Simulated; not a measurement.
# Al4Cu2Mg2, PBE: a self-consistent calculation at fixed positions

Program: an electronic-structure code (development build), plane waves with its own PAW datasets. The cell is strained, with displaced atoms. It was generated, and needn't be a real material.

## Input

Lengths are in Å, energies in eV and positions fractional. Keys for the starting density, mixing and convergence are left out.

```yaml
crystal:
  lattice:
    - [4.065577, 0.010406, -0.011762]
    - [2.020773, -4.712369, 0.002255]
    - [0.020886, 0.012512, -7.170549]
  atoms:
    - { symbol: Al, position: [0.344649, 0.290304, 0.944994] }
    - { symbol: Al, position: [0.638627, 0.717802, 0.442365] }
    - { symbol: Al, position: [0.650871, 0.697165, 0.062262] }
    - { symbol: Al, position: [0.362342, 0.284093, 0.553356] }
    - { symbol: Cu, position: [0.786049, 0.442374, 0.752189] }
    - { symbol: Cu, position: [0.214056, 0.565316, 0.254692] }
    - { symbol: Mg, position: [0.087527, 0.86752, 0.750403] }
    - { symbol: Mg, position: [0.932017, 0.132145, 0.25163] }
kpoints:
  mp_grid: { grid: [5, 4, 3], shift: [0.0, 0.5, 0.5] }
magnetization:
  spin_polarized: false
scf:
  occupations: { method: fermi_dirac }
  lower_state_search: "off"
hamiltonian:
  pseudopotentials: { kind: paw }
  xc: pbe
basis:
  ecutwfc: 420
```

## Result

- Free energy: -19249.3603 eV per cell, -2406.1700 eV per atom (its zero depends on the PAW datasets)
- Energy extrapolated to zero smearing: -19249.3164 eV per cell
- Valence electrons: 70
- k-points at the start of the run: 30
- Spin: not polarised

Electrons near each atom are the smooth valence density's integral over a sphere (radii in Å: Al 1.40, Cu 1.40, Mg 1.40). The spheres may overlap, only waves up to 11 Å⁻¹ are summed, and the values aren't ionic charges.

| Atom | Electrons |
|---|---|
| Al 1 | 2.11 |
| Al 2 | 2.14 |
| Al 3 | 2.15 |
| Al 4 | 2.12 |
| Cu 5 | 18.74 |
| Cu 6 | 18.79 |
| Mg 7 | 8.91 |
| Mg 8 | 8.92 |

Long-wave Fourier components of the smooth valence density, as the integral over the cell of the density times exp(-iG·r), in electrons:

| h k l | d, Å | Re | Im |
|---|---|---|---|
| 0 0 1 | 7.170 | -0.39 | -0.15 |
| 0 1 0 | 4.718 | -21.6 | 0.74 |
| 0 1 -1 | 3.947 | -2.07 | 0.03 |
| 0 1 1 | 3.935 | 2.07 | -0.49 |
| 1 0 0 | 3.741 | 18.2 | -0.86 |
| 1 1 0 | 3.727 | 17.1 | -1.08 |
| 0 0 2 | 3.585 | -43.8 | 1.53 |
| 1 0 1 | 3.326 | -21.9 | 0.20 |
| 1 1 1 | 3.312 | 24.2 | -1.09 |
| 1 0 -1 | 3.307 | 21.9 | 0.96 |
| 1 1 -1 | 3.301 | -24.3 | -0.24 |
| 0 1 -2 | 2.859 | 16.8 | 0.31 |
| 0 1 2 | 2.850 | 16.6 | -1.67 |
| 1 0 2 | 2.597 | -17.6 | 1.11 |

This state isn't known to be the ground state.
